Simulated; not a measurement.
# DyRu2Si2, r2SCAN: a self-consistent calculation at fixed positions

Program: an electronic-structure code (development build), plane waves with its own PAW datasets. The cell is strained, with displaced atoms. It was generated, and needn't be a real material.

## Input

Lengths are in Å, energies in eV and positions fractional. Keys for the starting density, mixing and convergence are left out.

```yaml
crystal:
  lattice:
    - [-0.013077, 4.103931, 0.028799]
    - [4.301916, -0.013077, 0.044581]
    - [2.093698, 2.012661, -4.747335]
  atoms:
    - { symbol: Dy, position: [0.988322, 0.013297, 0.993601] }
    - { symbol: Ru, position: [0.734573, 0.285111, 0.499793] }
    - { symbol: Ru, position: [0.177061, 0.754581, 0.493397] }
    - { symbol: Si, position: [0.363252, 0.370722, 0.300972] }
    - { symbol: Si, position: [0.662481, 0.641168, 0.722561] }
kpoints:
  mp_grid: { grid: [5, 5, 4], shift: [0.0, 0.5, 0.0] }
magnetization:
  spin_polarized: false
scf:
  occupations: { method: fermi_dirac }
  lower_state_search: standard
hamiltonian:
  pseudopotentials: { kind: paw }
  xc: r2scan
basis:
  ecutwfc: 500
```

## Result

- Free energy: -23675.5891 eV per cell, -4735.1178 eV per atom (its zero depends on the PAW datasets)
- Energy extrapolated to zero smearing: -23675.4192 eV per cell
- Valence electrons: 60
- k-points at the start of the run: 51
- Spin: not polarised

Electrons near each atom are the smooth valence density's integral over a sphere (radii in Å: Dy 1.40, Ru 1.40, Si 1.40). The spheres may overlap, only waves up to 11 Å⁻¹ are summed, and the values aren't ionic charges.

| Atom | Electrons |
|---|---|
| Dy 1 | 17.80 |
| Ru 2 | 15.69 |
| Ru 3 | 15.77 |
| Si 4 | 4.22 |
| Si 5 | 4.49 |

Long-wave Fourier components of the smooth valence density, as its integral over the cell times exp(-iG·r), in electrons:

| h k l | d, Å | Re | Im |
|---|---|---|---|
| 0 0 1 | 4.783 | -11.1 | 0.18 |
| 0 1 0 | 3.954 | 9.97 | -0.84 |
| 0 1 1 | 3.892 | 15.3 | -0.69 |
| 1 0 0 | 3.790 | 16.5 | 2.40 |
| 1 0 1 | 3.752 | 7.71 | 0.64 |
| 1 -1 0 | 2.979 | -3.19 | -5.81 |
| 1 1 1 | 2.959 | -3.54 | -3.33 |
| 0 1 -1 | 2.588 | 13.6 | -1.56 |
| 1 1 0 | 2.545 | 26.2 | 2.41 |
| 0 1 2 | 2.536 | 9.98 | -0.03 |
| 1 0 -1 | 2.535 | 9.61 | -0.36 |
| 1 -1 1 | 2.534 | 25.3 | 8.87 |
| 1 -1 -1 | 2.523 | 25.4 | 7.35 |
| 1 0 2 | 2.501 | 15.1 | 2.53 |

This state isn't known to be the ground state.
